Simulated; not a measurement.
# Cs2ReO6Na, PBE +U: a self-consistent calculation at fixed positions

Program: an electronic-structure code (development build), plane waves with its own PAW datasets. The cell is a known structure type with other elements put in, at an estimated volume. It was generated, and needn't be a real material.

## Input

Lengths are in Å, energies in eV and positions fractional. Keys for the starting density, mixing and convergence are left out.

```yaml
crystal:
  lattice:
    - [0.0, 4.24939998, 4.24939998]
    - [4.24939998, 0.0, 4.24939998]
    - [4.24939998, 4.24939998, 0.0]
  atoms:
    - { symbol: Cs, position: [0.25, 0.25, 0.25], spin: 0.0 }
    - { symbol: Cs, position: [0.75, 0.75, 0.75], spin: 0.0 }
    - { symbol: Re, position: [0.0, 0.0, 0.0], spin: 2.0 }
    - { symbol: O, position: [0.7575, 0.2425, 0.2425], spin: 0.0 }
    - { symbol: O, position: [0.2425, 0.7575, 0.2425], spin: 0.0 }
    - { symbol: O, position: [0.2425, 0.7575, 0.7575], spin: 0.0 }
    - { symbol: O, position: [0.7575, 0.2425, 0.7575], spin: 0.0 }
    - { symbol: O, position: [0.2425, 0.2425, 0.7575], spin: 0.0 }
    - { symbol: O, position: [0.7575, 0.7575, 0.2425], spin: 0.0 }
    - { symbol: Na, position: [0.5, 0.5, 0.5], spin: 0.0 }
kpoints:
  mp_grid: { grid: [4, 4, 4], shift: [0.0, 0.0, 0.0] }
magnetization:
  spin_polarized: true
scf:
  occupations: { method: fermi_dirac }
hamiltonian:
  pseudopotentials: { kind: paw }
  xc: pbe
  hubbard:
    projectors: all-electron-ortho-atomic
    sites: [{ species: Re, l: d, u_eff: 1.46 }]
    double_counting: amf
basis:
  ecutwfc: 420
```

## Result

- Free energy: -27096.6939 eV per cell, -2709.6694 eV per atom (its zero depends on the PAW datasets)
- Energy extrapolated to zero smearing: -27096.5690 eV per cell
- Valence electrons: 78
- k-points at the start of the run: 8
- Spin: collinear
- Total spin moment of the cell: about -2.0 μB

Electrons near each atom are the smooth valence density's integral over a sphere (radii in Å: Cs 1.40, Re 1.40, O 0.95, Na 1.40). The spheres may overlap, only waves up to 11 Å⁻¹ are summed, and the values aren't ionic charges. The spin moments are the program's own, from other spheres that don't overlap.

| Atom | Electrons | Spin moment, μB |
|---|---|---|
| Cs 1 | 6.74 | -0.04 |
| Cs 2 | 6.74 | -0.04 |
| Re 3 | 13.57 | 0.18 |
| O 4 | 5.49 | -0.33 |
| O 5 | 5.49 | -0.33 |
| O 6 | 5.49 | -0.33 |
| O 7 | 5.49 | -0.33 |
| O 8 | 5.49 | -0.33 |
| O 9 | 5.49 | -0.33 |
| Na 10 | 8.80 | 0.00 |

Eigenvalues of the Hubbard occupation matrices (spin up; spin down):

- Re 3 5d: 0.46 0.46 0.53 0.53 0.53; 0.43 0.43 0.43 0.44 0.44

Long-wave Fourier components of the smooth valence density, as its integral over the cell times exp(-iG·r), in electrons:

| h k l | d, Å | Re | Im |
|---|---|---|---|
| 0 0 1 | 4.907 | 5.06 | 0.00 |
| 0 1 0 | 4.907 | 5.06 | 0.00 |
| 1 0 0 | 4.907 | 5.06 | 0.00 |
| 1 1 1 | 4.907 | 5.06 | 0.00 |
| 0 1 1 | 4.249 | 18.4 | 0.00 |
| 1 0 1 | 4.249 | 18.4 | 0.00 |
| 1 1 0 | 4.249 | 18.4 | 0.00 |
| 0 1 -1 | 3.005 | 11.8 | 0.00 |
| 1 0 -1 | 3.005 | 11.8 | 0.00 |
| 1 1 2 | 3.005 | 11.8 | 0.00 |
| 1 2 1 | 3.005 | 11.8 | 0.00 |
| 1 -1 0 | 3.005 | 11.8 | 0.00 |
| 2 1 1 | 3.005 | 11.8 | 0.00 |
| 0 0 2 | 2.453 | -13.6 | 0.00 |

This state isn't known to be the ground state.
